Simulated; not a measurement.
# Ba3MgTa2O9, r2SCAN: a self-consistent calculation at fixed positions

Program: an electronic-structure code (development build), plane waves with its own PAW datasets. The cell matches entry 4000400 of the Crystallography Open Database, at 1.016 times its volume per atom.

## Input

Lengths are in Å, energies in eV and positions fractional. Keys for the starting density, mixing and convergence are left out.

```yaml
crystal:
  lattice:
    - [5.80373675, 0.0, 0.0]
    - [-2.90186335, 5.02618268, 0.0]
    - [0.0, 0.0, 7.1304789]
  atoms:
    - { symbol: Ba, position: [0.33333, 0.66667, 0.665] }
    - { symbol: Ba, position: [0.66667, 0.33333, 0.335] }
    - { symbol: Ba, position: [0.0, 0.0, 0.0] }
    - { symbol: Mg, position: [0.0, 0.0, 0.5] }
    - { symbol: Ta, position: [0.33333, 0.66667, 0.1776] }
    - { symbol: Ta, position: [0.66667, 0.33333, 0.8224] }
    - { symbol: O, position: [0.5, 0.0, 0.0] }
    - { symbol: O, position: [0.0, 0.5, 0.0] }
    - { symbol: O, position: [0.5, 0.5, 0.0] }
    - { symbol: O, position: [0.17082, 0.34164, 0.32515] }
    - { symbol: O, position: [0.65836, 0.82918, 0.32515] }
    - { symbol: O, position: [0.17082, 0.82918, 0.32515] }
    - { symbol: O, position: [0.34164, 0.17082, 0.67485] }
    - { symbol: O, position: [0.82918, 0.65836, 0.67485] }
    - { symbol: O, position: [0.82918, 0.17082, 0.67485] }
kpoints:
  mp_grid: { grid: [4, 4, 3], shift: [0.0, 0.0, 0.0] }
magnetization:
  spin_polarized: false
scf:
  occupations: { method: gaussian, width: 0.0143 }
  lower_state_search: "off"
hamiltonian:
  pseudopotentials: { kind: paw }
  xc: r2scan
basis:
  ecutwfc: 500
```

## Result

- Free energy: -44851.9002 eV per cell, -2990.1267 eV per atom (its zero depends on the PAW datasets)
- Energy extrapolated to zero smearing: -44851.9002 eV per cell
- Valence electrons: 120
- k-points at the start of the run: 9
- Spin: not polarised

Electrons near each atom are the smooth valence density's integral over a sphere (radii in Å: Ba 1.40, Mg 1.40, Ta 1.40, O 0.95). The spheres may overlap, only waves up to 11 Å⁻¹ are summed, and the values aren't ionic charges.

| Atom | Electrons |
|---|---|
| Ba 1 | 7.38 |
| Ba 2 | 7.38 |
| Ba 3 | 7.39 |
| Mg 4 | 9.45 |
| Ta 5 | 11.78 |
| Ta 6 | 11.78 |
| O 7 | 5.77 |
| O 8 | 5.77 |
| O 9 | 5.77 |
| O 10 | 5.77 |
| O 11 | 5.77 |
| O 12 | 5.77 |
| O 13 | 5.77 |
| O 14 | 5.77 |
| O 15 | 5.77 |

Long-wave Fourier components of the smooth valence density, as its integral over the cell times exp(-iG·r), in electrons:

| h k l | d, Å | Re | Im |
|---|---|---|---|
| 0 0 1 | 7.130 | 2.01 | 0.00 |
| 1 -1 0 | 5.026 | -2.12 | 0.00 |
| 0 1 0 | 5.026 | -2.12 | 0.00 |
| 1 0 0 | 5.026 | -2.12 | 0.00 |
| 0 1 1 | 4.108 | 3.04 | 0.00 |
| 0 1 -1 | 4.108 | -24.7 | 0.00 |
| 1 0 1 | 4.108 | -24.7 | 0.00 |
| 1 0 -1 | 4.108 | 3.04 | 0.00 |
| 1 -1 1 | 4.108 | 3.04 | 0.00 |
| 1 -1 -1 | 4.108 | -24.7 | 0.00 |
| 0 0 2 | 3.565 | -4.27 | 0.00 |
| 1 -1 2 | 2.908 | 15.6 | 0.00 |
| 1 -1 -2 | 2.908 | 2.35 | 0.00 |
| 0 1 2 | 2.908 | 15.6 | 0.00 |

This state isn't known to be the ground state.
